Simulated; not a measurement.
# K3Au3Sb2, HSE06: a self-consistent calculation at fixed positions

Program: an electronic-structure code (development build), plane waves with its own PAW datasets. The cell is a crystal's, with a point defect. It was generated, and needn't be a real material.

## Input

Lengths are in Å, energies in eV and positions fractional. Keys for the starting density, mixing and convergence are left out.

```yaml
crystal:
  lattice:
    - [6.145407, -0.026619, -0.01866]
    - [-3.095756, 5.33831, -0.063406]
    - [-3.101984, 1.691105, 7.277191]
  atoms:
    - { symbol: K, position: [0.507362, 0.527619, 0.472245] }
    - { symbol: Au, position: [0.489377, 0.998196, 0.981829] }
    - { symbol: Sb, position: [0.033951, 0.532082, 0.987962] }
    - { symbol: Au, position: [0.460164, 0.48893, 0.996775] }
    - { symbol: Sb, position: [0.285286, 0.820117, 0.74666] }
    - { symbol: Au, position: [0.795552, 0.231263, 0.28876] }
    - { symbol: K, position: [0.069191, 0.903519, 0.226117] }
    - { symbol: K, position: [0.876188, 0.056318, 0.758461] }
kpoints:
  mp_grid: { grid: [2, 2, 2], shift: [0, 0, 0] }
magnetization:
  spin_polarized: false
scf:
  occupations: { method: fermi_dirac }
hamiltonian:
  pseudopotentials: { kind: paw }
  xc: hse06
basis:
  ecutwfc: 420
```

## Result

The hybrid ran on the mesh above. Its free energy and density were then corrected to a 4×4×3 mesh, by adding the change that a PBE run showed between the two meshes.

- Free energy: -57048.9306 eV per cell, -7131.1163 eV per atom (its zero depends on the PAW datasets)
- Valence electrons: 114
- k-points at the start of the run: 8
- Spin: not polarised

Electrons near each atom are the smooth valence density's integral over a sphere (radii in Å: K 1.40, Au 1.40, Sb 1.40). The spheres may overlap, only waves up to 11 Å⁻¹ are summed, and the values aren't ionic charges.

| Atom | Electrons |
|---|---|
| K 1 | 7.81 |
| Au 2 | 18.21 |
| Sb 3 | 13.25 |
| Au 4 | 17.87 |
| Sb 5 | 13.78 |
| Au 6 | 17.80 |
| K 7 | 7.85 |
| K 8 | 7.88 |

Long-wave Fourier components of the smooth valence density, as its integral over the cell times exp(-iG·r), in electrons:

| h k l | d, Å | Re | Im |
|---|---|---|---|
| 0 0 1 | 7.290 | 37.5 | -1.40 |
| 0 1 0 | 5.205 | 0.70 | -0.64 |
| 1 -1 -1 | 5.180 | -11.2 | 0.94 |
| 1 0 0 | 5.131 | -13.2 | -1.89 |
| 1 -1 0 | 4.816 | -25.0 | 6.85 |
| 1 0 -1 | 4.806 | -31.1 | -2.98 |
| 0 1 1 | 4.736 | -24.1 | 10.1 |
| 0 1 -1 | 3.867 | 13.6 | -1.41 |
| 1 -1 -2 | 3.806 | 16.6 | 7.96 |
| 1 0 1 | 3.771 | 5.89 | -17.3 |
| 0 0 2 | 3.645 | 8.63 | 12.1 |
| 1 0 -2 | 3.406 | -23.7 | -5.69 |
| 1 -1 1 | 3.398 | -14.1 | -1.95 |
| 0 1 2 | 3.336 | -22.6 | 2.43 |

This state isn't known to be the ground state.
